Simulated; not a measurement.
# F10As2, PBEsol with spin-orbit coupling: a self-consistent calculation at fixed positions

Program: an electronic-structure code (development build), plane waves with its own PAW datasets. The cell matches entry 1540289 of the Crystallography Open Database, at 1.045 times its volume per atom.

## Input

Lengths are in Å, energies in eV and positions fractional. Keys for the starting density, mixing and convergence are left out.

```yaml
crystal:
  lattice:
    - [2.92843, 5.072187, 0.0]
    - [-2.92843, 5.072187, 0.0]
    - [0.0, 0.0, 6.509426]
  atoms:
    - { symbol: F, position: [0.3333, 0.3334, 0.9853] }
    - { symbol: F, position: [0.6666, 0.6667, 0.4853] }
    - { symbol: F, position: [0.3333, 0.3334, 0.5147] }
    - { symbol: F, position: [0.6667, 0.6667, 0.0147] }
    - { symbol: F, position: [0.1681, 0.1681, 0.25] }
    - { symbol: F, position: [0.8319, 0.3362, 0.75] }
    - { symbol: F, position: [0.6638, 0.1681, 0.25] }
    - { symbol: F, position: [0.8319, 0.8319, 0.75] }
    - { symbol: F, position: [0.1681, 0.6638, 0.25] }
    - { symbol: F, position: [0.3362, 0.8319, 0.75] }
    - { symbol: As, position: [0.3333, 0.3334, 0.25] }
    - { symbol: As, position: [0.6666, 0.6667, 0.75] }
kpoints:
  mp_grid: { grid: [4, 4, 3], shift: [0.0, 0.0, 0.5] }
magnetization:
  noncollinear: true
  spin_orbit: true
scf:
  occupations: { method: fermi_dirac }
hamiltonian:
  pseudopotentials: { kind: paw_fr }
  xc: pbesol
basis:
  ecutwfc: 420
```

## Result

- Free energy: -17627.6145 eV per cell, -1468.9679 eV per atom (its zero depends on the PAW datasets)
- Energy extrapolated to zero smearing: -17627.6145 eV per cell
- Valence electrons: 100
- k-points at the start of the run: 26
- Spin: spinor wavefunctions, with every site's spin moment under 0.01 μB

Electrons near each atom are the smooth valence density's integral over a sphere (radii in Å: F 0.96, As 1.40). The spheres may overlap, only waves up to 11 Å⁻¹ are summed, and the values aren't ionic charges.

| Atom | Electrons |
|---|---|
| F 1 | 6.74 |
| F 2 | 6.74 |
| F 3 | 6.74 |
| F 4 | 6.74 |
| F 5 | 6.75 |
| F 6 | 6.75 |
| F 7 | 6.75 |
| F 8 | 6.75 |
| F 9 | 6.75 |
| F 10 | 6.75 |
| As 11 | 17.51 |
| As 12 | 17.51 |

Long-wave Fourier components of the smooth valence density, as its integral over the cell times exp(-iG·r), in electrons:

| h k l | d, Å | Re | Im |
|---|---|---|---|
| 0 1 0 | 5.072 | -19.1 | 0.01 |
| 1 0 0 | 5.072 | -19.1 | -0.01 |
| 1 1 0 | 5.072 | -19.1 | 0.00 |
| 0 1 1 | 4.001 | -28.2 | 0.01 |
| 0 1 -1 | 4.001 | 28.2 | -0.01 |
| 1 0 1 | 4.001 | -28.2 | 0.00 |
| 1 0 -1 | 4.001 | 28.2 | 0.01 |
| 1 1 1 | 4.001 | 28.2 | 0.00 |
| 1 1 -1 | 4.001 | -28.3 | 0.00 |
| 0 0 2 | 3.255 | -31.5 | 0.00 |
| 1 -1 0 | 2.928 | 29.9 | 0.02 |
| 1 2 0 | 2.928 | 29.9 | -0.02 |
| 2 1 0 | 2.928 | 29.9 | 0.01 |
| 0 1 2 | 2.739 | -5.72 | 0.00 |

This state isn't known to be the ground state.
